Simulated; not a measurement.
# Fe2Se2, r2SCAN: a self-consistent calculation at fixed positions

Program: an electronic-structure code (development build), plane waves with its own PAW datasets. The cell is a known structure type with other elements put in, then strained and with its atoms displaced. It was generated, and needn't be a real material.

## Input

Lengths are in Å, energies in eV and positions fractional. Keys for the starting density, mixing and convergence are left out.

```yaml
crystal:
  lattice:
    - [3.551267, 0.024587, 0.07871]
    - [-1.754341, 3.05142, -0.000625]
    - [0.117051, 0.066506, 5.333392]
  atoms:
    - { symbol: Fe, position: [0.929429, 0.03366, 0.955185] }
    - { symbol: Fe, position: [0.978389, 0.021962, 0.454981] }
    - { symbol: Se, position: [0.34675, 0.67769, 0.231998] }
    - { symbol: Se, position: [0.797079, 0.457722, 0.725183] }
kpoints:
  mp_grid: { grid: [6, 6, 4], shift: [0.0, 0.5, 0.5] }
magnetization:
  spin_polarized: false
scf:
  occupations: { method: fermi_dirac, width: 0.0301 }
  lower_state_search: "off"
hamiltonian:
  pseudopotentials: { kind: paw }
  xc: r2scan
basis:
  ecutwfc: 500
```

## Result

- Free energy: -19926.3183 eV per cell, -4981.5796 eV per atom (its zero depends on the PAW datasets)
- Energy extrapolated to zero smearing: -19926.3123 eV per cell
- Valence electrons: 64
- k-points at the start of the run: 72
- Spin: not polarised

Electrons near each atom are the smooth valence density's integral over a sphere (radii in Å: Fe 1.40, Se 1.40). The spheres may overlap, only waves up to 11 Å⁻¹ are summed, and the values aren't ionic charges.

| Atom | Electrons |
|---|---|
| Fe 1 | 16.26 |
| Fe 2 | 16.20 |
| Se 3 | 15.45 |
| Se 4 | 15.59 |

Long-wave Fourier components of the smooth valence density, as the integral over the cell of the density times exp(-iG·r), in electrons:

| h k l | d, Å | Re | Im |
|---|---|---|---|
| 0 0 1 | 5.328 | -0.59 | -0.09 |
| 1 0 0 | 3.088 | 19.0 | 8.16 |
| 0 1 0 | 3.063 | 7.45 | 3.00 |
| 1 -1 0 | 3.053 | 9.16 | 10.5 |
| 1 0 1 | 2.732 | -20.9 | 9.09 |
| 0 1 1 | 2.684 | 12.7 | -4.59 |
| 1 -1 1 | 2.679 | 14.6 | 4.87 |
| 0 0 2 | 2.664 | -1.22 | 6.21 |
| 0 1 -1 | 2.627 | -10.7 | 5.84 |
| 1 -1 -1 | 2.620 | -17.3 | 6.69 |
| 1 0 -1 | 2.615 | 16.3 | -7.56 |
| 1 0 2 | 2.070 | 14.4 | 12.5 |
| 0 1 2 | 2.035 | 27.4 | 4.73 |
| 1 -1 2 | 2.033 | 15.9 | 16.2 |

This state isn't known to be the ground state. Spin polarisation was switched off, and a magnetic state may lie much lower.
